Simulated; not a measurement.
# Ru4Li4N4, a composed functional: a self-consistent calculation at fixed positions

Program: an electronic-structure code (development build), plane waves with its own PAW datasets. The cell is a known structure type with other elements put in, then strained and with its atoms displaced. It was generated, and needn't be a real material.

## Input

Lengths are in Å, energies in eV and positions fractional. Keys for the starting density, mixing and convergence are left out.

```yaml
crystal:
  lattice:
    - [7.060269, 0.014431, 0.007258]
    - [0.00707, 3.452027, 0.004554]
    - [0.005084, 0.006512, 4.936269]
  atoms:
    - { symbol: Ru, position: [0.15241, 0.237665, 0.962005] }
    - { symbol: Ru, position: [0.366889, 0.760126, 0.526748] }
    - { symbol: Ru, position: [0.621484, 0.156223, 0.485206] }
    - { symbol: Ru, position: [0.840668, 0.681036, 0.985532] }
    - { symbol: Li, position: [0.117309, 0.285243, 0.533735] }
    - { symbol: Li, position: [0.430821, 0.715874, 0.008349] }
    - { symbol: Li, position: [0.583921, 0.203177, 0.047736] }
    - { symbol: Li, position: [0.884143, 0.80652, 0.512761] }
    - { symbol: "N", position: [0.387391, 0.251616, 0.269345] }
    - { symbol: "N", position: [0.11608, 0.785063, 0.738333] }
    - { symbol: "N", position: [0.904052, 0.303648, 0.199694] }
    - { symbol: "N", position: [0.644394, 0.758125, 0.701563] }
kpoints:
  mp_grid: { grid: [3, 5, 4], shift: [0.5, 0.0, 0.5] }
magnetization:
  spin_polarized: false
scf:
  occupations: { method: fermi_dirac }
  lower_state_search: "off"
hamiltonian:
  pseudopotentials: { kind: paw }
  xc:
    exchange: { pbe: { weight: 1.0, kappa: 1.261, mu: 0.1083 } }
    correlation: lyp
basis:
  ecutwfc: 420
```

## Result

- Free energy: -25494.5972 eV per cell, -2124.5498 eV per atom (its zero depends on the PAW datasets)
- Energy extrapolated to zero smearing: -25494.4891 eV per cell
- Valence electrons: 96
- k-points at the start of the run: 30
- Spin: not polarised

Electrons near each atom are the smooth valence density's integral over a sphere (radii in Å: Ru 1.40, Li 1.40, N 1.02). The spheres may overlap, only waves up to 11 Å⁻¹ are summed, and the values aren't ionic charges.

| Atom | Electrons |
|---|---|
| Ru 1 | 15.49 |
| Ru 2 | 15.66 |
| Ru 3 | 16.14 |
| Ru 4 | 15.88 |
| Li 5 | 4.10 |
| Li 6 | 3.57 |
| Li 7 | 4.20 |
| Li 8 | 3.99 |
| N 9 | 4.94 |
| N 10 | 4.95 |
| N 11 | 5.02 |
| N 12 | 5.19 |

Long-wave Fourier components of the smooth valence density, as its integral over the cell times exp(-iG·r), in electrons:

| h k l | d, Å | Re | Im |
|---|---|---|---|
| 1 0 0 | 7.060 | -3.89 | -0.03 |
| 0 0 1 | 4.936 | -1.05 | 5.14 |
| 1 0 1 | 4.049 | 27.7 | 4.84 |
| 1 0 -1 | 4.042 | 20.9 | -1.95 |
| 2 0 0 | 3.530 | -4.73 | -0.78 |
| 0 1 0 | 3.452 | 3.21 | 0.88 |
| 1 1 0 | 3.106 | -11.0 | -1.90 |
| 1 -1 0 | 3.096 | -2.34 | 0.74 |
| 2 0 1 | 2.874 | 6.76 | -1.87 |
| 2 0 -1 | 2.869 | -15.2 | 5.08 |
| 0 1 1 | 2.832 | -22.6 | -2.62 |
| 0 1 -1 | 2.825 | 3.71 | -4.69 |
| 1 1 1 | 2.633 | -14.4 | -8.46 |
| 1 1 -1 | 2.625 | -20.3 | -6.96 |

This state isn't known to be the ground state.
